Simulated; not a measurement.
# Cl4Co2, HSE06: a self-consistent calculation at fixed positions

Program: an electronic-structure code (development build), plane waves with its own PAW datasets. The cell is a known structure type with other elements put in, at an estimated volume. It was generated, and needn't be a real material.

## Input

Lengths are in Å, energies in eV and positions fractional. Keys for the starting density, mixing and convergence are left out.

```yaml
crystal:
  lattice:
    - [0.0, 5.37429775, 0.0]
    - [5.37429775, 0.0, 0.0]
    - [2.68714837, 2.68714837, -5.14232044]
  atoms:
    - { symbol: Cl, position: [0.375, 0.375, 0.75] }
    - { symbol: Cl, position: [0.625, 0.125, 0.25] }
    - { symbol: Cl, position: [0.875, 0.875, 0.75] }
    - { symbol: Cl, position: [0.125, 0.625, 0.25] }
    - { symbol: Co, position: [0.0, 0.0, 0.0], spin: 3.0 }
    - { symbol: Co, position: [0.75, 0.25, 0.5], spin: 3.0 }
kpoints:
  mp_grid: { grid: [2, 2, 2], shift: [0, 0, 0] }
magnetization:
  spin_polarized: true
scf:
  occupations: { method: gaussian, width: 0.1026 }
  lower_state_search: full
hamiltonian:
  pseudopotentials: { kind: paw }
  xc: hse06
basis:
  ecutwfc: 420
```

## Result

The hybrid ran on the mesh above. Its free energy and density were then corrected to a 4×4×4 mesh, by adding the change that a PBE run showed between the two meshes.

- Free energy: -14576.1362 eV per cell, -2429.3560 eV per atom (its zero depends on the PAW datasets)
- Valence electrons: 62
- Spin: collinear
- Total spin moment of the cell: about 0.0 μB

Electrons near each atom are the smooth valence density's integral over a sphere (radii in Å: Cl 1.28, Co 1.39). The spheres may overlap, only waves up to 11 Å⁻¹ are summed, and the values aren't ionic charges. The spin moments are the program's own, from other spheres that don't overlap.

| Atom | Electrons | Spin moment, μB |
|---|---|---|
| Cl 1 | 6.29 | 0.00 |
| Cl 2 | 6.29 | 0.00 |
| Cl 3 | 6.29 | 0.00 |
| Cl 4 | 6.29 | 0.00 |
| Co 5 | 16.27 | -2.60 |
| Co 6 | 16.27 | 2.60 |

Long-wave Fourier components of the smooth valence density, as the integral over the cell of the density times exp(-iG·r), in electrons:

| h k l | d, Å | Re | Im |
|---|---|---|---|
| 1 0 0 | 4.763 | 14.6 | 14.6 |
| 0 1 0 | 4.763 | 14.6 | -14.6 |
| 0 1 1 | 4.763 | 14.6 | 14.6 |
| 1 0 1 | 4.763 | 14.6 | -14.6 |
| 1 1 0 | 3.056 | 25.1 | 14.5 |
| 1 -1 1 | 3.056 | 25.1 | 14.5 |
| 1 -1 -1 | 3.056 | 25.1 | -14.5 |
| 1 1 2 | 3.056 | 25.1 | -14.5 |
| 0 1 2 | 2.890 | 12.1 | -12.1 |
| 0 1 -1 | 2.890 | 12.1 | 12.1 |
| 1 0 2 | 2.890 | 12.1 | 12.1 |
| 1 0 -1 | 2.890 | 12.1 | -12.1 |
| 0 2 1 | 2.687 | 11.8 | 0.00 |
| 2 0 1 | 2.687 | 11.8 | 0.00 |

This state isn't known to be the ground state. The atoms' spin moments are those before the correction to the finer mesh.
